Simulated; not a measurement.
# S4GeHgCu2, LDA +U: a self-consistent calculation at fixed positions

Program: an electronic-structure code (development build), plane waves with its own PAW datasets. The cell is strained, with displaced atoms. It was generated, and needn't be a real material.

## Input

Lengths are in Å, energies in eV and positions fractional. Keys for the starting density, mixing and convergence are left out.

```yaml
crystal:
  lattice:
    - [0.061549, 5.549604, 0.156622]
    - [5.579159, 0.061549, 0.021396]
    - [2.799801, 2.655124, -5.053111]
  atoms:
    - { symbol: S, position: [0.403636, 0.425994, 0.726101] }
    - { symbol: S, position: [0.627745, 0.154446, 0.248739] }
    - { symbol: S, position: [0.86674, 0.835103, 0.74262] }
    - { symbol: S, position: [0.120659, 0.610325, 0.229414] }
    - { symbol: Ge, position: [0.523228, 0.530893, 0.014578] }
    - { symbol: Hg, position: [0.950601, 0.979118, 0.008502] }
    - { symbol: Cu, position: [0.796358, 0.272863, 0.458821] }
    - { symbol: Cu, position: [0.275959, 0.715392, 0.493595] }
kpoints:
  mp_grid: { grid: [4, 4, 4], shift: [0.5, 0.5, 0.5] }
magnetization:
  spin_polarized: false
scf:
  occupations: { method: fermi_dirac }
  lower_state_search: "off"
hamiltonian:
  pseudopotentials: { kind: paw }
  xc: lda
  hubbard:
    projectors: all-electron-ortho-atomic
    sites: [{ species: Cu, l: d, u: 4.01, j: 0.87 }]
basis:
  ecutwfc: 420
```

## Result

- Free energy: -34327.9009 eV per cell, -4290.9876 eV per atom (its zero depends on the PAW datasets)
- Energy extrapolated to zero smearing: -34327.8994 eV per cell
- Valence electrons: 96
- k-points at the start of the run: 32
- Spin: not polarised

Electrons near each atom are the smooth valence density's integral over a sphere (radii in Å: S 1.32, Ge 1.40, Hg 1.40, Cu 1.40). The spheres may overlap, only waves up to 11 Å⁻¹ are summed, and the values aren't ionic charges.

| Atom | Electrons |
|---|---|
| S 1 | 5.48 |
| S 2 | 5.51 |
| S 3 | 5.56 |
| S 4 | 5.56 |
| Ge 5 | 13.35 |
| Hg 6 | 18.78 |
| Cu 7 | 18.82 |
| Cu 8 | 18.85 |

Eigenvalues of the Hubbard occupation matrices (for one spin):

- Cu 7 3d: 0.97 0.98 0.98 0.99 0.99
- Cu 8 3d: 0.97 0.97 0.98 0.99 0.99

Long-wave Fourier components of the smooth valence density, as its integral over the cell times exp(-iG·r), in electrons:

| h k l | d, Å | Re | Im |
|---|---|---|---|
| 0 0 1 | 5.136 | -5.46 | -6.96 |
| 1 0 0 | 4.998 | 5.60 | 7.14 |
| 0 1 0 | 4.916 | -4.01 | 5.13 |
| 0 1 1 | 4.888 | 4.91 | 4.63 |
| 1 0 1 | 4.764 | 6.14 | 5.79 |
| 1 1 1 | 3.975 | -8.04 | 2.62 |
| 1 -1 0 | 3.889 | -5.50 | 10.9 |
| 1 1 0 | 3.216 | 50.6 | 7.84 |
| 1 -1 -1 | 3.155 | 48.9 | -18.8 |
| 1 1 2 | 3.076 | 50.7 | -7.80 |
| 1 -1 1 | 3.049 | 49.6 | 8.34 |
| 1 0 -1 | 2.990 | -1.68 | 7.19 |
| 0 1 -1 | 2.927 | 12.5 | 2.99 |
| 0 1 2 | 2.909 | 5.92 | 4.59 |

This state isn't known to be the ground state.
